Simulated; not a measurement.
# Pb2TiKF6, a composed functional: a self-consistent calculation at fixed positions

Program: an electronic-structure code (development build), plane waves with its own PAW datasets. The cell is a known structure type with other elements put in, at an estimated volume. It was generated, and needn't be a real material.

## Input

Lengths are in Å, energies in eV and positions fractional. Keys for the starting density, mixing and convergence are left out.

```yaml
crystal:
  lattice:
    - [0.0, 4.358081, 4.358081]
    - [4.358081, 0.0, 4.358081]
    - [4.358081, 4.358081, 0.0]
  atoms:
    - { symbol: Pb, position: [0.25, 0.25, 0.25] }
    - { symbol: Pb, position: [0.75, 0.75, 0.75] }
    - { symbol: Ti, position: [0.0, 0.0, 0.0] }
    - { symbol: K, position: [0.5, 0.5, 0.5] }
    - { symbol: F, position: [0.784, 0.216, 0.216] }
    - { symbol: F, position: [0.216, 0.784, 0.216] }
    - { symbol: F, position: [0.216, 0.784, 0.784] }
    - { symbol: F, position: [0.784, 0.216, 0.784] }
    - { symbol: F, position: [0.216, 0.216, 0.784] }
    - { symbol: F, position: [0.784, 0.784, 0.216] }
kpoints:
  mp_grid: { grid: [2, 2, 2], shift: [0, 0, 0] }
magnetization:
  spin_polarized: false
scf:
  occupations: { method: fermi_dirac }
hamiltonian:
  pseudopotentials: { kind: paw }
  xc:
    exchange: pbe
    correlation: pbe
    exx: { coeff: 0.155, omega: 0.277 }
basis:
  ecutwfc: 420
```

## Result

The hybrid ran on the mesh above. Its free energy and density were then corrected to a 4×4×4 mesh, by adding the change that a PBE run showed between the two meshes.

- Free energy: -32709.7894 eV per cell, -3270.9789 eV per atom (its zero depends on the PAW datasets)
- Valence electrons: 91
- k-points at the start of the run: 3
- Spin: not polarised

Electrons near each atom are the smooth valence density's integral over a sphere (radii in Å: Pb 1.40, Ti 1.40, K 1.40, F 0.96). The spheres may overlap, only waves up to 11 Å⁻¹ are summed, and the values aren't ionic charges.

| Atom | Electrons |
|---|---|
| Pb 1 | 11.77 |
| Pb 2 | 11.77 |
| Ti 3 | 12.37 |
| K 4 | 7.96 |
| F 5 | 6.75 |
| F 6 | 6.75 |
| F 7 | 6.75 |
| F 8 | 6.75 |
| F 9 | 6.75 |
| F 10 | 6.75 |

Long-wave Fourier components of the smooth valence density, as its integral over the cell times exp(-iG·r), in electrons:

| h k l | d, Å | Re | Im |
|---|---|---|---|
| 0 0 1 | 5.032 | 10.7 | 0.00 |
| 0 1 0 | 5.032 | 10.7 | 0.00 |
| 1 0 0 | 5.032 | 10.7 | 0.00 |
| 1 1 1 | 5.032 | 10.7 | 0.00 |
| 0 1 1 | 4.358 | 9.29 | 0.00 |
| 1 0 1 | 4.358 | 9.29 | 0.00 |
| 1 1 0 | 4.358 | 9.29 | 0.00 |
| 0 1 -1 | 3.082 | 18.6 | 0.00 |
| 1 0 -1 | 3.082 | 18.6 | 0.00 |
| 1 1 2 | 3.082 | 18.6 | 0.00 |
| 1 2 1 | 3.082 | 18.6 | 0.00 |
| 1 -1 0 | 3.082 | 18.6 | 0.00 |
| 2 1 1 | 3.082 | 18.6 | 0.00 |
| 0 1 2 | 2.628 | 0.18 | 0.00 |

This state isn't known to be the ground state.
